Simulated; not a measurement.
# Ag2Al2S4, a composed functional: a self-consistent calculation at fixed positions

Program: an electronic-structure code (development build), plane waves with its own PAW datasets. The cell is strained, with displaced atoms. It was generated, and needn't be a real material.

## Input

Lengths are in Å, energies in eV and positions fractional. Keys for the starting density, mixing and convergence are left out.

```yaml
crystal:
  lattice:
    - [5.126228, 2.990598, 0.0508]
    - [-1.708269, 2.989777, -0.004125]
    - [3.470918, 0.022088, 6.704964]
  atoms:
    - { symbol: Ag, position: [0.396823, 0.259974, 0.546513] }
    - { symbol: Ag, position: [0.890316, 0.770601, 0.541228] }
    - { symbol: Al, position: [0.996407, 0.004324, 5.2e-05] }
    - { symbol: Al, position: [0.495708, 0.489146, 0.998223] }
    - { symbol: S, position: [0.079367, 0.606537, 0.186573] }
    - { symbol: S, position: [0.568223, 0.097913, 0.190356] }
    - { symbol: S, position: [0.424365, 0.908485, 0.820151] }
    - { symbol: S, position: [0.917537, 0.412405, 0.819024] }
kpoints:
  mp_grid: { grid: [4, 5, 3], shift: [0.0, 0.0, 0.5] }
magnetization:
  spin_polarized: false
scf:
  occupations: { method: fermi_dirac }
  lower_state_search: "off"
hamiltonian:
  pseudopotentials: { kind: paw }
  xc: { exchange: b88, correlation: pbe }
basis:
  ecutwfc: 420
```

## Result

- Free energy: -19924.4382 eV per cell, -2490.5548 eV per atom (its zero depends on the PAW datasets)
- Energy extrapolated to zero smearing: -19924.4382 eV per cell
- Valence electrons: 68
- k-points at the start of the run: 31
- Spin: not polarised

Electrons near each atom are the smooth valence density's integral over a sphere (radii in Å: Ag 1.40, Al 1.40, S 1.32). The spheres may overlap, only waves up to 11 Å⁻¹ are summed, and the values aren't ionic charges.

| Atom | Electrons |
|---|---|
| Ag 1 | 18.03 |
| Ag 2 | 18.03 |
| Al 3 | 2.63 |
| Al 4 | 2.76 |
| S 5 | 5.61 |
| S 6 | 5.59 |
| S 7 | 5.63 |
| S 8 | 5.61 |

Long-wave Fourier components of the smooth valence density, as the integral over the cell of the density times exp(-iG·r), in electrons:

| h k l | d, Å | Re | Im |
|---|---|---|---|
| 0 0 1 | 6.677 | -20.9 | 9.11 |
| 1 0 1 | 5.457 | 0.01 | -1.15 |
| 1 0 0 | 5.388 | -0.67 | 0.41 |
| 1 0 2 | 3.590 | -0.28 | 1.37 |
| 1 0 -1 | 3.532 | 0.36 | -0.21 |
| 0 0 2 | 3.338 | 16.1 | -13.8 |
| 0 1 -1 | 3.336 | -1.42 | -0.01 |
| 0 1 0 | 3.332 | 0.95 | 0.04 |
| 1 1 0 | 2.990 | -17.6 | 21.3 |
| 2 0 1 | 2.967 | -16.7 | -21.8 |
| 1 -1 1 | 2.966 | -16.1 | 21.9 |
| 1 1 1 | 2.735 | 13.0 | -22.7 |
| 2 0 2 | 2.729 | 8.26 | 16.8 |
| 0 1 -2 | 2.727 | 1.26 | 0.62 |

This state isn't known to be the ground state.
